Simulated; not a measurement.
# Li5S6Re, PBE: a self-consistent calculation at fixed positions

Program: an electronic-structure code (development build), plane waves with its own PAW datasets. The cell is a known structure type with other elements put in, at an estimated volume. It was generated, and needn't be a real material.

## Input

Lengths are in Å, energies in eV and positions fractional. Keys for the starting density, mixing and convergence are left out.

```yaml
crystal:
  lattice:
    - [2.960326, 5.100355, 0.0]
    - [2.960326, -5.100355, 0.0]
    - [2.032665, 0.0, -5.512752]
  atoms:
    - { symbol: Li, position: [0.6686, 0.3314, 0.0] }
    - { symbol: Li, position: [0.3314, 0.6686, 0.0] }
    - { symbol: Li, position: [0.8238, 0.1762, 0.5] }
    - { symbol: Li, position: [0.1762, 0.8238, 0.5] }
    - { symbol: S, position: [0.6184, 0.9228, 0.2361] }
    - { symbol: S, position: [0.0772, 0.3816, 0.7639] }
    - { symbol: S, position: [0.3816, 0.0772, 0.7639] }
    - { symbol: S, position: [0.9228, 0.6184, 0.2361] }
    - { symbol: S, position: [0.7756, 0.7756, 0.7723] }
    - { symbol: S, position: [0.2244, 0.2244, 0.2277] }
    - { symbol: Li, position: [0.5, 0.5, 0.5] }
    - { symbol: Re, position: [0.0, 0.0, 0.0] }
kpoints:
  mp_grid: { grid: [4, 4, 3], shift: [0.0, 0.0, 0.0] }
magnetization:
  spin_polarized: false
scf:
  occupations: { method: fermi_dirac, width: 0.012 }
  lower_state_search: "off"
hamiltonian:
  pseudopotentials: { kind: paw }
  xc: pbe
basis:
  ecutwfc: 420
```

## Result

- Free energy: -17311.1907 eV per cell, -1442.5992 eV per atom (its zero depends on the PAW datasets)
- Energy extrapolated to zero smearing: -17311.1901 eV per cell
- Valence electrons: 66
- k-points at the start of the run: 17
- Spin: not polarised

Electrons near each atom are the smooth valence density's integral over a sphere (radii in Å: Li 1.40, S 1.32, Re 1.40). The spheres may overlap, only waves up to 11 Å⁻¹ are summed, and the values aren't ionic charges.

| Atom | Electrons |
|---|---|
| Li 1 | 3.16 |
| Li 2 | 3.16 |
| Li 3 | 3.06 |
| Li 4 | 3.06 |
| S 5 | 5.61 |
| S 6 | 5.61 |
| S 7 | 5.61 |
| S 8 | 5.61 |
| S 9 | 5.59 |
| S 10 | 5.59 |
| Li 11 | 3.09 |
| Re 12 | 14.55 |

Long-wave Fourier components of the smooth valence density, as its integral over the cell times exp(-iG·r), in electrons:

| h k l | d, Å | Re | Im |
|---|---|---|---|
| 0 0 1 | 5.513 | 12.7 | 0.00 |
| 1 -1 0 | 5.100 | 11.8 | 0.00 |
| 1 0 0 | 4.879 | 11.7 | 0.00 |
| 0 1 0 | 4.879 | 11.7 | 0.00 |
| 1 0 1 | 4.372 | 10.6 | 0.00 |
| 0 1 1 | 4.372 | 10.6 | 0.00 |
| 1 -1 1 | 3.744 | 8.66 | 0.00 |
| 1 -1 -1 | 3.744 | 8.66 | 0.00 |
| 1 0 -1 | 3.202 | 6.18 | 0.00 |
| 0 1 -1 | 3.202 | 6.18 | 0.00 |
| 1 1 1 | 2.919 | 5.57 | 0.00 |
| 1 -2 0 | 2.900 | 5.66 | 0.00 |
| 2 -1 0 | 2.900 | 5.66 | 0.00 |
| 0 1 2 | 2.790 | 3.77 | 0.00 |

This state isn't known to be the ground state.
